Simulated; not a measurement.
# Tl4Zr2S6, r2SCAN: a self-consistent calculation at fixed positions

Program: an electronic-structure code (development build), plane waves with its own PAW datasets. The cell is strained, with displaced atoms. It was generated, and needn't be a real material.

## Input

Lengths are in Å, energies in eV and positions fractional. Keys for the starting density, mixing and convergence are left out.

```yaml
crystal:
  lattice:
    - [7.936555, -0.227675, 0.011417]
    - [-0.108291, 3.685427, -0.031867]
    - [-1.325764, -0.047778, 10.074543]
  atoms:
    - { symbol: Tl, position: [0.060035, 0.229305, 0.656395] }
    - { symbol: Tl, position: [0.940241, 0.781835, 0.343942] }
    - { symbol: Tl, position: [0.749298, 0.255044, 0.001656] }
    - { symbol: Tl, position: [0.242129, 0.766006, 0.991631] }
    - { symbol: Zr, position: [0.410087, 0.235168, 0.333914] }
    - { symbol: Zr, position: [0.58637, 0.737702, 0.661448] }
    - { symbol: S, position: [0.139558, 0.276501, 0.189838] }
    - { symbol: S, position: [0.861803, 0.733415, 0.811549] }
    - { symbol: S, position: [0.443478, 0.226125, 0.782335] }
    - { symbol: S, position: [0.540104, 0.757103, 0.209193] }
    - { symbol: S, position: [0.687799, 0.221483, 0.523179] }
    - { symbol: S, position: [0.311585, 0.723678, 0.483987] }
kpoints:
  mp_grid: { grid: [3, 5, 2], shift: [0.5, 0.5, 0.0] }
magnetization:
  spin_polarized: false
scf:
  occupations: { method: fermi_dirac }
  lower_state_search: "off"
hamiltonian:
  pseudopotentials: { kind: paw }
  xc: r2scan
basis:
  ecutwfc: 500
```

## Result

- Free energy: -59673.0585 eV per cell, -4972.7549 eV per atom (its zero depends on the PAW datasets)
- Energy extrapolated to zero smearing: -59673.0580 eV per cell
- Valence electrons: 112
- k-points at the start of the run: 16
- Spin: not polarised

Electrons near each atom are the smooth valence density's integral over a sphere (radii in Å: Tl 1.40, Zr 1.40, S 1.32). The spheres may overlap, only waves up to 11 Å⁻¹ are summed, and the values aren't ionic charges.

| Atom | Electrons |
|---|---|
| Tl 1 | 11.18 |
| Tl 2 | 11.18 |
| Tl 3 | 11.20 |
| Tl 4 | 11.20 |
| Zr 5 | 9.99 |
| Zr 6 | 10.02 |
| S 7 | 5.38 |
| S 8 | 5.37 |
| S 9 | 5.39 |
| S 10 | 5.40 |
| S 11 | 5.50 |
| S 12 | 5.47 |

Long-wave Fourier components of the smooth valence density, as the integral over the cell of the density times exp(-iG·r), in electrons:

| h k l | d, Å | Re | Im |
|---|---|---|---|
| 0 0 1 | 10.075 | -4.99 | 0.67 |
| 1 0 0 | 7.860 | -3.17 | -0.77 |
| 1 0 -1 | 6.628 | 8.87 | -0.06 |
| 1 0 1 | 5.841 | -4.95 | 0.11 |
| 0 0 2 | 5.038 | -1.91 | -0.17 |
| 1 0 -2 | 4.516 | -0.48 | -0.21 |
| 1 0 2 | 4.012 | 1.28 | 1.63 |
| 2 0 0 | 3.930 | 1.41 | -0.16 |
| 2 0 -1 | 3.833 | -32.1 | -0.17 |
| 0 1 0 | 3.680 | 3.21 | -0.05 |
| 2 0 1 | 3.510 | -9.79 | -1.25 |
| 0 1 -1 | 3.476 | -3.30 | 0.71 |
| 0 1 1 | 3.438 | 0.94 | -0.72 |
| 1 -1 0 | 3.412 | -0.91 | -0.53 |

This state isn't known to be the ground state.
